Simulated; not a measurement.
# GaTiCo2, PBE: a self-consistent calculation at fixed positions

Program: an electronic-structure code (development build), plane waves with its own PAW datasets. The cell is a known structure type with other elements put in, at an estimated volume. It was generated, and needn't be a real material.

## Input

Lengths are in Å, energies in eV and positions fractional. Keys for the starting density, mixing and convergence are left out.

```yaml
crystal:
  lattice:
    - [0.0, 2.876462, 2.876462]
    - [2.876462, 0.0, 2.876462]
    - [2.876462, 2.876462, 0.0]
  atoms:
    - { symbol: Ga, position: [0.0, 0.0, 0.0] }
    - { symbol: Ti, position: [0.5, 0.5, 0.5] }
    - { symbol: Co, position: [0.25, 0.25, 0.25] }
    - { symbol: Co, position: [0.75, 0.75, 0.75] }
kpoints:
  mp_grid: { grid: [5, 5, 5], shift: [0.0, 0.0, 0.0] }
magnetization:
  spin_polarized: false
scf:
  occupations: { method: fermi_dirac }
  lower_state_search: "off"
hamiltonian:
  pseudopotentials: { kind: paw }
  xc: pbe
basis:
  ecutwfc: 420
```

## Result

- Free energy: -16537.0041 eV per cell, -4134.2510 eV per atom (its zero depends on the PAW datasets)
- Energy extrapolated to zero smearing: -16536.9431 eV per cell
- Valence electrons: 59
- k-points at the start of the run: 10
- Spin: not polarised

Electrons near each atom are the smooth valence density's integral over a sphere (radii in Å: Ga 1.40, Ti 1.40, Co 1.39). The spheres may overlap, only waves up to 11 Å⁻¹ are summed, and the values aren't ionic charges.

| Atom | Electrons |
|---|---|
| Ga 1 | 12.57 |
| Ti 2 | 11.24 |
| Co 3 | 17.00 |
| Co 4 | 17.00 |

Long-wave Fourier components of the smooth valence density, as its integral over the cell times exp(-iG·r), in electrons:

| h k l | d, Å | Re | Im |
|---|---|---|---|
| 0 0 1 | 3.321 | 1.71 | 0.00 |
| 0 1 0 | 3.321 | 1.71 | 0.00 |
| 1 0 0 | 3.321 | 1.71 | 0.00 |
| 1 1 1 | 3.321 | 1.71 | 0.00 |
| 0 1 1 | 2.877 | -8.78 | 0.00 |
| 1 0 1 | 2.877 | -8.78 | 0.00 |
| 1 1 0 | 2.877 | -8.78 | 0.00 |
| 0 1 -1 | 2.034 | 31.2 | 0.00 |
| 1 0 -1 | 2.034 | 31.2 | 0.00 |
| 1 1 2 | 2.034 | 31.2 | 0.00 |
| 1 -1 0 | 2.034 | 31.2 | 0.00 |
| 1 2 1 | 2.034 | 31.2 | 0.00 |
| 2 1 1 | 2.034 | 31.2 | 0.00 |
| 1 1 -1 | 1.735 | 2.24 | 0.00 |

This state isn't known to be the ground state.
